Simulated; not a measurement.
# H8Cl2N4Zn, r2SCAN: a self-consistent calculation at fixed positions

Program: an electronic-structure code (development build), plane waves with its own PAW datasets. The cell matches entry 2310379 of the Crystallography Open Database, at 0.993 times its volume per atom.

## Input

Lengths are in Å, energies in eV and positions fractional. Keys for the starting density, mixing and convergence are left out.

```yaml
crystal:
  lattice:
    - [4.484566, 3.950808, 0.0]
    - [4.484566, -3.950808, 0.0]
    - [1.103213, 0.0, -3.969984]
  atoms:
    - { symbol: H, position: [0.325, 0.999, 0.464] }
    - { symbol: H, position: [0.001, 0.675, 0.536] }
    - { symbol: H, position: [0.675, 0.001, 0.536] }
    - { symbol: H, position: [0.999, 0.325, 0.464] }
    - { symbol: Cl, position: [0.2868, 0.2868, 0.0] }
    - { symbol: Cl, position: [0.7132, 0.7132, 0.0] }
    - { symbol: "N", position: [0.239, 0.855, 0.619] }
    - { symbol: "N", position: [0.145, 0.761, 0.381] }
    - { symbol: "N", position: [0.761, 0.145, 0.381] }
    - { symbol: "N", position: [0.855, 0.239, 0.619] }
    - { symbol: H, position: [0.384, 0.734, 0.67] }
    - { symbol: H, position: [0.266, 0.616, 0.33] }
    - { symbol: H, position: [0.616, 0.266, 0.33] }
    - { symbol: H, position: [0.734, 0.384, 0.67] }
    - { symbol: Zn, position: [0.0, 0.0, 0.0] }
kpoints:
  mp_grid: { grid: [3, 3, 5], shift: [0.5, 0.5, 0.5] }
magnetization:
  spin_polarized: false
scf:
  occupations: { method: fermi_dirac }
  lower_state_search: "off"
hamiltonian:
  pseudopotentials: { kind: paw }
  xc: r2scan
basis:
  ecutwfc: 500
```

## Result

- Free energy: -7165.2407 eV per cell, -477.6827 eV per atom (its zero depends on the PAW datasets)
- Energy extrapolated to zero smearing: -7165.2407 eV per cell
- Valence electrons: 54
- k-points at the start of the run: 16
- Spin: not polarised

Electrons near each atom are the smooth valence density's integral over a sphere (radii in Å: H 0.66, Cl 1.28, N 1.02, Zn 1.40). The spheres may overlap, only waves up to 11 Å⁻¹ are summed, and the values aren't ionic charges.

| Atom | Electrons |
|---|---|
| H 1 | 0.86 |
| H 2 | 0.86 |
| H 3 | 0.86 |
| H 4 | 0.86 |
| Cl 5 | 6.23 |
| Cl 6 | 6.23 |
| N 7 | 5.39 |
| N 8 | 5.39 |
| N 9 | 5.39 |
| N 10 | 5.39 |
| H 11 | 0.85 |
| H 12 | 0.85 |
| H 13 | 0.85 |
| H 14 | 0.85 |
| Zn 15 | 11.37 |

Long-wave Fourier components of the smooth valence density, as its integral over the cell times exp(-iG·r), in electrons:

| h k l | d, Å | Re | Im |
|---|---|---|---|
| 0 1 0 | 5.831 | 13.6 | 0.00 |
| 1 0 0 | 5.831 | 13.6 | 0.00 |
| 1 1 0 | 4.321 | 15.1 | 0.00 |
| 0 0 1 | 3.970 | 3.79 | 0.00 |
| 1 -1 0 | 3.951 | 4.32 | 0.00 |
| 0 1 1 | 3.598 | 3.73 | 0.00 |
| 1 0 1 | 3.598 | 3.73 | 0.00 |
| 1 1 1 | 3.414 | -0.47 | 0.00 |
| 0 1 -1 | 3.036 | 2.85 | 0.00 |
| 1 0 -1 | 3.036 | 2.85 | 0.00 |
| 0 2 0 | 2.916 | -6.48 | 0.00 |
| 2 0 0 | 2.916 | -6.48 | 0.00 |
| 1 -1 1 | 2.800 | 22.8 | 0.00 |
| 1 -1 -1 | 2.800 | 22.8 | 0.00 |

This state isn't known to be the ground state.
